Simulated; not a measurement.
# NdNi5, PBEsol: a self-consistent calculation at fixed positions

Program: an electronic-structure code (development build), plane waves with its own PAW datasets. The cell is disordered. It was generated, and needn't be a real material.

## Input

Lengths are in Å, energies in eV and positions fractional. Keys for the starting density, mixing and convergence are left out.

```yaml
crystal:
  lattice:
    - [4.531695, -0.258456, 0.174359]
    - [-0.931512, 3.582344, -0.359619]
    - [0.653181, 0.85286, 5.417783]
  atoms:
    - { symbol: Nd, position: [0.150722, 0.500384, 0.03689] }
    - { symbol: Ni, position: [0.718978, 0.837223, 0.095217] }
    - { symbol: Ni, position: [0.697985, 0.799985, 0.593185] }
    - { symbol: Ni, position: [0.191339, 0.600183, 0.522937] }
    - { symbol: Ni, position: [0.625667, 0.261288, 0.831527] }
    - { symbol: Ni, position: [0.544121, 0.220187, 0.350514] }
kpoints:
  mp_grid: { grid: [4, 5, 4], shift: [0.0, 0.0, 0.0] }
magnetization:
  spin_polarized: false
scf:
  occupations: { method: fermi_dirac, width: 0.1249 }
  lower_state_search: "off"
hamiltonian:
  pseudopotentials: { kind: paw }
  xc: pbesol
basis:
  ecutwfc: 420
```

## Result

- Free energy: -36258.4857 eV per cell, -6043.0809 eV per atom (its zero depends on the PAW datasets)
- Energy extrapolated to zero smearing: -36257.9991 eV per cell
- Valence electrons: 104
- k-points at the start of the run: 42
- Spin: not polarised

Electrons near each atom are the smooth valence density's integral over a sphere (radii in Å: Nd 1.40, Ni 1.38). The spheres may overlap, only waves up to 11 Å⁻¹ are summed, and the values aren't ionic charges.

| Atom | Electrons |
|---|---|
| Nd 1 | 11.85 |
| Ni 2 | 17.99 |
| Ni 3 | 17.80 |
| Ni 4 | 17.59 |
| Ni 5 | 17.88 |
| Ni 6 | 17.76 |

Long-wave Fourier components of the smooth valence density, as the integral over the cell of the density times exp(-iG·r), in electrons:

| h k l | d, Å | Re | Im |
|---|---|---|---|
| 0 0 1 | 5.448 | -7.49 | 0.76 |
| 1 0 0 | 4.264 | -22.8 | 23.2 |
| 1 0 1 | 3.658 | -0.75 | 11.4 |
| 0 1 0 | 3.528 | -5.86 | 6.03 |
| 1 -1 0 | 3.272 | -10.0 | 8.28 |
| 1 0 -1 | 3.121 | 8.02 | 9.25 |
| 0 1 1 | 3.067 | 4.07 | -12.6 |
| 1 -1 1 | 2.877 | 5.87 | -2.53 |
| 0 1 -1 | 2.866 | 5.72 | -3.12 |
| 1 -1 -1 | 2.738 | 6.08 | 3.57 |
| 0 0 2 | 2.724 | 16.6 | -6.78 |
| 1 0 2 | 2.486 | 18.6 | -26.4 |
| 1 1 0 | 2.375 | -12.5 | 38.6 |
| 1 1 1 | 2.298 | 3.28 | 0.18 |

This state isn't known to be the ground state. Spin polarisation was switched off, and a magnetic state may lie much lower.
